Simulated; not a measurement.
# Na2Rh2Hg3F12, PBE: a self-consistent calculation at fixed positions

Program: an electronic-structure code (development build), plane waves with its own PAW datasets. The cell is a crystal's, with a point defect. It was generated, and needn't be a real material.

## Input

Lengths are in Å, energies in eV and positions fractional. Keys for the starting density, mixing and convergence are left out.

```yaml
crystal:
  lattice:
    - [-3.966758, 7.957368, 3.939123]
    - [3.936318, 0.002059, 3.904564]
    - [3.986111, 4.012228, -0.047735]
  atoms:
    - { symbol: Na, position: [0.267266, 0.728459, 0.486065] }
    - { symbol: Na, position: [0.743629, 0.178751, 0.550873] }
    - { symbol: Rh, position: [0.007983, 0.996741, 0.984555] }
    - { symbol: Rh, position: [0.493603, 0.488204, 0.018303] }
    - { symbol: Hg, position: [0.128633, 0.379147, 0.23101] }
    - { symbol: Hg, position: [0.618646, 0.839635, 0.266491] }
    - { symbol: Hg, position: [0.861493, 0.645909, 0.747185] }
    - { symbol: F, position: [0.39289, 0.64232, 0.225722] }
    - { symbol: F, position: [0.89904, 0.11293, 0.221917] }
    - { symbol: F, position: [0.117631, 0.873758, 0.215292] }
    - { symbol: F, position: [0.606746, 0.41665, 0.226009] }
    - { symbol: F, position: [0.117572, 0.856101, 0.774421] }
    - { symbol: F, position: [0.640585, 0.407308, 0.762928] }
    - { symbol: F, position: [0.366563, 0.592234, 0.792399] }
    - { symbol: F, position: [0.854789, 0.140763, 0.763022] }
    - { symbol: F, position: [0.109459, 0.335158, 0.782772] }
    - { symbol: F, position: [0.600366, 0.866016, 0.757618] }
    - { symbol: F, position: [0.382785, 0.156515, 0.244751] }
    - { symbol: F, position: [0.872583, 0.626484, 0.27675] }
kpoints:
  mp_grid: { grid: [2, 4, 4], shift: [0.0, 0.5, 0.0] }
magnetization:
  spin_polarized: false
scf:
  occupations: { method: cold, width: 0.0566 }
  lower_state_search: "off"
hamiltonian:
  pseudopotentials: { kind: paw }
  xc: pbe
basis:
  ecutwfc: 420
```

## Result

- Free energy: -66911.2280 eV per cell, -3521.6436 eV per atom (its zero depends on the PAW datasets)
- Energy extrapolated to zero smearing: -66911.2270 eV per cell
- Valence electrons: 196
- k-points at the start of the run: 16
- Spin: not polarised

Electrons near each atom are the smooth valence density's integral over a sphere (radii in Å: Na 1.40, Rh 1.40, Hg 1.40, F 0.96). The spheres may overlap, only waves up to 11 Å⁻¹ are summed, and the values aren't ionic charges.

| Atom | Electrons |
|---|---|
| Na 1 | 8.96 |
| Na 2 | 9.54 |
| Rh 3 | 17.85 |
| Rh 4 | 18.08 |
| Hg 5 | 18.35 |
| Hg 6 | 18.34 |
| Hg 7 | 18.35 |
| F 8 | 6.78 |
| F 9 | 6.76 |
| F 10 | 6.77 |
| F 11 | 6.82 |
| F 12 | 6.76 |
| F 13 | 6.71 |
| F 14 | 6.73 |
| F 15 | 6.71 |
| F 16 | 6.83 |
| F 17 | 6.76 |
| F 18 | 6.83 |
| F 19 | 6.68 |

Long-wave Fourier components of the smooth valence density, as its integral over the cell times exp(-iG·r), in electrons:

| h k l | d, Å | Re | Im |
|---|---|---|---|
| 1 0 0 | 9.161 | 9.66 | 12.6 |
| 1 0 1 | 4.837 | -14.1 | 8.09 |
| 0 1 1 | 4.772 | -9.94 | -8.05 |
| 0 1 0 | 4.742 | -13.4 | 16.2 |
| 0 0 1 | 4.630 | 20.7 | -14.2 |
| 2 0 0 | 4.581 | 15.5 | -15.2 |
| 1 1 1 | 4.556 | 16.4 | 14.3 |
| 1 -1 0 | 4.553 | 23.7 | 19.7 |
| 2 0 1 | 3.995 | 19.5 | -13.9 |
| 1 -1 -1 | 3.968 | 18.9 | 3.42 |
| 1 1 0 | 3.937 | 18.6 | -1.06 |
| 1 0 -1 | 3.667 | 18.6 | -18.9 |
| 2 -1 0 | 3.632 | 9.97 | -8.30 |
| 2 1 1 | 3.622 | 12.5 | -8.66 |

This state isn't known to be the ground state.
